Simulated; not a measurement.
# Ti10Rh2Sb4, PBE: a self-consistent calculation at fixed positions

Program: an electronic-structure code (development build), plane waves with its own PAW datasets. The cell is strained, with displaced atoms. It was generated, and needn't be a real material.

## Input

Lengths are in Å, energies in eV and positions fractional. Keys for the starting density, mixing and convergence are left out.

```yaml
crystal:
  lattice:
    - [0.026712, -0.027246, 5.305584]
    - [5.515345, -5.12026, 2.706029]
    - [5.470213, 5.101841, -2.653318]
  atoms:
    - { symbol: Ti, position: [0.179638, 0.872463, 0.260104] }
    - { symbol: Ti, position: [0.094745, 0.712512, 0.867414] }
    - { symbol: Ti, position: [0.780707, 0.125795, 0.713507] }
    - { symbol: Ti, position: [0.896535, 0.266737, 0.141991] }
    - { symbol: Ti, position: [0.304052, 0.27748, 0.841888] }
    - { symbol: Ti, position: [0.397053, 0.858534, 0.703711] }
    - { symbol: Ti, position: [0.766482, 0.737394, 0.094804] }
    - { symbol: Ti, position: [0.502813, 0.139343, 0.303932] }
    - { symbol: Ti, position: [0.719338, 0.54229, 0.500191] }
    - { symbol: Ti, position: [0.199778, 0.479853, 0.494686] }
    - { symbol: Rh, position: [0.275924, 0.970524, 0.003006] }
    - { symbol: Rh, position: [0.734312, 0.014202, 0.964776] }
    - { symbol: Sb, position: [0.701856, 0.499903, 0.825684] }
    - { symbol: Sb, position: [0.16444, 0.183086, 0.456798] }
    - { symbol: Sb, position: [0.329597, 0.490391, 0.164087] }
    - { symbol: Sb, position: [0.846033, 0.80157, 0.550508] }
kpoints:
  mp_grid: { grid: [4, 3, 3], shift: [0.0, 0.5, 0.5] }
magnetization:
  spin_polarized: false
scf:
  occupations: { method: fermi_dirac }
  lower_state_search: "off"
hamiltonian:
  pseudopotentials: { kind: paw }
  xc: pbe
basis:
  ecutwfc: 420
```

## Result

- Free energy: -63743.2945 eV per cell, -3983.9559 eV per atom (its zero depends on the PAW datasets)
- Energy extrapolated to zero smearing: -63742.9758 eV per cell
- Valence electrons: 214
- k-points at the start of the run: 19
- Spin: not polarised

Electrons near each atom are the smooth valence density's integral over a sphere (radii in Å: Ti 1.40, Rh 1.40, Sb 1.40). The spheres may overlap, only waves up to 11 Å⁻¹ are summed, and the values aren't ionic charges.

| Atom | Electrons |
|---|---|
| Ti 1 | 10.91 |
| Ti 2 | 11.13 |
| Ti 3 | 10.96 |
| Ti 4 | 11.00 |
| Ti 5 | 10.84 |
| Ti 6 | 10.85 |
| Ti 7 | 11.07 |
| Ti 8 | 10.96 |
| Ti 9 | 11.19 |
| Ti 10 | 11.12 |
| Rh 11 | 16.50 |
| Rh 12 | 16.70 |
| Sb 13 | 13.33 |
| Sb 14 | 13.63 |
| Sb 15 | 13.34 |
| Sb 16 | 13.58 |

Long-wave Fourier components of the smooth valence density, as its integral over the cell times exp(-iG·r), in electrons:

| h k l | d, Å | Re | Im |
|---|---|---|---|
| 0 1 0 | 7.485 | 15.2 | 2.71 |
| 0 0 1 | 7.460 | 15.7 | 6.32 |
| 0 1 1 | 5.493 | 9.04 | 4.83 |
| 0 1 -1 | 5.097 | 26.3 | 3.38 |
| 1 1 0 | 4.796 | -8.98 | 4.18 |
| 1 0 -1 | 4.759 | 11.5 | 4.94 |
| 1 1 -1 | 4.726 | 13.5 | 4.53 |
| 1 0 0 | 4.686 | 3.18 | -3.07 |
| 0 2 0 | 3.743 | 9.08 | -0.76 |
| 0 0 2 | 3.730 | 14.5 | 1.89 |
| 1 2 0 | 3.601 | -2.31 | 0.58 |
| 1 1 1 | 3.578 | 14.4 | 3.27 |
| 1 0 -2 | 3.564 | 2.84 | 10.9 |
| 1 -1 -1 | 3.553 | -16.0 | 3.54 |

This state isn't known to be the ground state.
